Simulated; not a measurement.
# Ag2Cu2La2, a composed functional: a self-consistent calculation at fixed positions

Program: an electronic-structure code (development build), plane waves with its own PAW datasets. The cell is a known structure type with other elements put in, at an estimated volume. It was generated, and needn't be a real material.

## Input

Lengths are in Å, energies in eV and positions fractional. Keys for the starting density, mixing and convergence are left out.

```yaml
crystal:
  lattice:
    - [4.469375, 0.0, 0.0]
    - [-2.234687, 3.870593, 0.0]
    - [0.0, 0.0, 7.900695]
  atoms:
    - { symbol: Ag, position: [0.3333, 0.6667, 0.75] }
    - { symbol: Ag, position: [0.6666, 0.3333, 0.25] }
    - { symbol: Cu, position: [0.3333, 0.6667, 0.25] }
    - { symbol: Cu, position: [0.6666, 0.3333, 0.75] }
    - { symbol: La, position: [0.0, 0.0, 0.0] }
    - { symbol: La, position: [0.0, 0.0, 0.5] }
kpoints:
  mp_grid: { grid: [3, 3, 1], shift: [0, 0, 0] }
magnetization:
  spin_polarized: false
scf:
  occupations: { method: fermi_dirac }
hamiltonian:
  pseudopotentials: { kind: paw }
  xc:
    exchange: pbe
    correlation: pbe
    exx: { coeff: 0.392, omega: 0.108 }
basis:
  ecutwfc: 420
```

## Result

The hybrid ran on the mesh above. Its free energy and density were then corrected to a 5×5×3 mesh, by adding the change that a PBE run showed between the two meshes.

- Free energy: -40954.4112 eV per cell, -6825.7352 eV per atom (its zero depends on the PAW datasets)
- Valence electrons: 98
- k-points at the start of the run: 4
- Spin: not polarised

Electrons near each atom are the smooth valence density's integral over a sphere (radii in Å: Ag 1.40, Cu 1.40, La 1.40). The spheres may overlap, only waves up to 11 Å⁻¹ are summed, and the values aren't ionic charges.

| Atom | Electrons |
|---|---|
| Ag 1 | 18.29 |
| Ag 2 | 18.29 |
| Cu 3 | 18.59 |
| Cu 4 | 18.59 |
| La 5 | 8.10 |
| La 6 | 8.10 |

Long-wave Fourier components of the smooth valence density, as its integral over the cell times exp(-iG·r), in electrons:

| h k l | d, Å | Re | Im |
|---|---|---|---|
| 0 0 2 | 3.950 | -50.8 | 0.00 |
| 0 1 0 | 3.871 | -19.6 | 0.00 |
| 1 0 0 | 3.871 | -19.6 | -0.01 |
| 1 -1 0 | 3.871 | -19.6 | -0.01 |
| 0 1 1 | 3.476 | 2.83 | 0.00 |
| 0 1 -1 | 3.476 | -2.83 | 0.00 |
| 1 0 1 | 3.476 | -2.82 | 0.00 |
| 1 0 -1 | 3.476 | 2.82 | 0.00 |
| 1 -1 1 | 3.476 | 2.82 | 0.00 |
| 1 -1 -1 | 3.476 | -2.82 | 0.00 |
| 0 1 2 | 2.765 | 32.7 | 0.00 |
| 0 1 -2 | 2.765 | 32.7 | 0.00 |
| 1 0 2 | 2.765 | 32.7 | 0.01 |
| 1 0 -2 | 2.765 | 32.7 | 0.01 |

This state isn't known to be the ground state.
